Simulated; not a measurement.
# LaS, r2SCAN: a self-consistent calculation at fixed positions

Program: an electronic-structure code (development build), plane waves with its own PAW datasets. The cell is a known structure type with other elements put in, at an estimated volume, with no exact symmetry. It was generated, and needn't be a real material.

## Input

Lengths are in Å, energies in eV and positions fractional. Keys for the starting density, mixing and convergence are left out.

```yaml
crystal:
  lattice:
    - [3.80817854, 0.0831417, -0.04117376]
    - [0.0831417, 3.79686186, -0.06494239]
    - [-0.04238104, -0.06684584, 3.93876149]
  atoms:
    - { symbol: La, position: [0.4772, 0.53648, 0.462754] }
    - { symbol: S, position: [0.980318, 0.958296, 0.044405] }
kpoints:
  mp_grid: { grid: [5, 5, 5], shift: [0.0, 0.0, 0.5] }
magnetization:
  spin_polarized: false
scf:
  occupations: { method: fermi_dirac, width: 0.015 }
  lower_state_search: "off"
hamiltonian:
  pseudopotentials: { kind: paw }
  xc: r2scan
basis:
  ecutwfc: 500
```

## Result

- Free energy: -7174.1967 eV per cell, -3587.0984 eV per atom (its zero depends on the PAW datasets)
- Energy extrapolated to zero smearing: -7174.1955 eV per cell
- Valence electrons: 17
- k-points at the start of the run: 63
- Spin: not polarised

Electrons near each atom are the smooth valence density's integral over a sphere (radii in Å: La 1.40, S 1.32). The spheres may overlap, only waves up to 11 Å⁻¹ are summed, and the values aren't ionic charges.

| Atom | Electrons |
|---|---|
| La 1 | 8.16 |
| S 2 | 5.28 |

Long-wave Fourier components of the smooth valence density, as its integral over the cell times exp(-iG·r), in electrons:

| h k l | d, Å | Re | Im |
|---|---|---|---|
| 0 0 1 | 3.936 | -1.94 | -2.46 |
| 1 0 0 | 3.805 | -1.79 | -0.33 |
| 0 1 0 | 3.793 | -1.80 | 2.27 |
| 0 1 -1 | 2.778 | 5.04 | -0.35 |
| 1 0 -1 | 2.764 | 5.49 | 0.58 |
| 1 1 0 | 2.746 | 5.40 | 0.55 |
| 1 0 1 | 2.708 | 5.17 | 0.86 |
| 0 1 1 | 2.687 | 5.36 | -0.02 |
| 1 -1 0 | 2.630 | 4.81 | 0.82 |
| 1 1 -1 | 2.295 | -1.07 | 1.46 |
| 1 1 1 | 2.212 | -0.82 | -0.17 |
| 1 -1 1 | 2.196 | -0.61 | -1.50 |
| 1 -1 -1 | 2.178 | -0.81 | -0.12 |
| 0 0 2 | 1.968 | 1.80 | 0.25 |

This state isn't known to be the ground state.
